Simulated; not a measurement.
# CH4, r2SCAN: a self-consistent calculation at fixed positions

Program: an electronic-structure code (development build), plane waves with its own PAW datasets. The system is an isolated atom, molecule or cluster in a periodic box.

## Input

Lengths are in Å, energies in eV and positions fractional. Keys for the starting density, mixing and convergence are left out.

```yaml
crystal:
  lattice:
    - [13.435281, 0.0, 0.0]
    - [0.0, 13.272971, 0.0]
    - [0.0, 0.0, 13.187394]
  atoms:
    - { symbol: C, position: [0.490364495, 0.518970691, 0.479031311] }
    - { symbol: H, position: [0.483378784, 0.440213184, 0.454948159] }
    - { symbol: H, position: [0.56510496, 0.549365734, 0.443069878] }
    - { symbol: H, position: [0.503936967, 0.52203066, 0.556930122] }
    - { symbol: H, position: [0.43489504, 0.559786816, 0.458175095] }
kpoints:
  mp_grid: { grid: [1, 1, 1], shift: [0.0, 0.0, 0.0] }
magnetization:
  spin_polarized: false
scf:
  occupations: { method: gaussian, width: 0.1897 }
  lower_state_search: "off"
hamiltonian:
  pseudopotentials: { kind: paw }
  xc: r2scan
basis:
  ecutwfc: 500
```

## Result

- Free energy: -316.1856 eV per cell, -63.2371 eV per atom (its zero depends on the PAW datasets)
- Energy extrapolated to zero smearing: -316.1856 eV per cell
- Valence electrons: 8
- k-points at the start of the run: 1
- Spin: not polarised

Electrons near each atom are the smooth valence density's integral over a sphere (radii in Å: C 1.06, H 0.66). The spheres may overlap, only waves up to 11 Å⁻¹ are summed, and the values aren't ionic charges.

| Atom | Electrons |
|---|---|
| C 1 | 4.70 |
| H 2 | 0.87 |
| H 3 | 0.78 |
| H 4 | 0.94 |
| H 5 | 1.06 |

Long-wave Fourier components of the smooth valence density, as its integral over the cell times exp(-iG·r), in electrons:

| h k l | d, Å | Re | Im |
|---|---|---|---|
| 1 0 0 | 13.435 | -7.64 | -0.31 |
| 0 1 0 | 13.273 | -7.59 | 0.90 |
| 0 0 1 | 13.187 | -7.58 | -1.04 |
| 1 1 0 | 9.442 | 7.26 | -0.54 |
| 1 -1 0 | 9.442 | 7.25 | 1.12 |
| 1 0 1 | 9.411 | 7.21 | 1.28 |
| 1 0 -1 | 9.411 | 7.27 | -0.66 |
| 0 1 1 | 9.355 | 7.30 | 0.12 |
| 0 1 -1 | 9.355 | 7.08 | -1.81 |
| 1 1 1 | 7.677 | -6.96 | -0.40 |
| 1 1 -1 | 7.677 | -6.82 | 1.39 |
| 1 -1 1 | 7.677 | -6.75 | -1.98 |
| 1 -1 -1 | 7.677 | -6.99 | -0.16 |
| 2 0 0 | 6.718 | 6.67 | 0.58 |

This state isn't known to be the ground state.
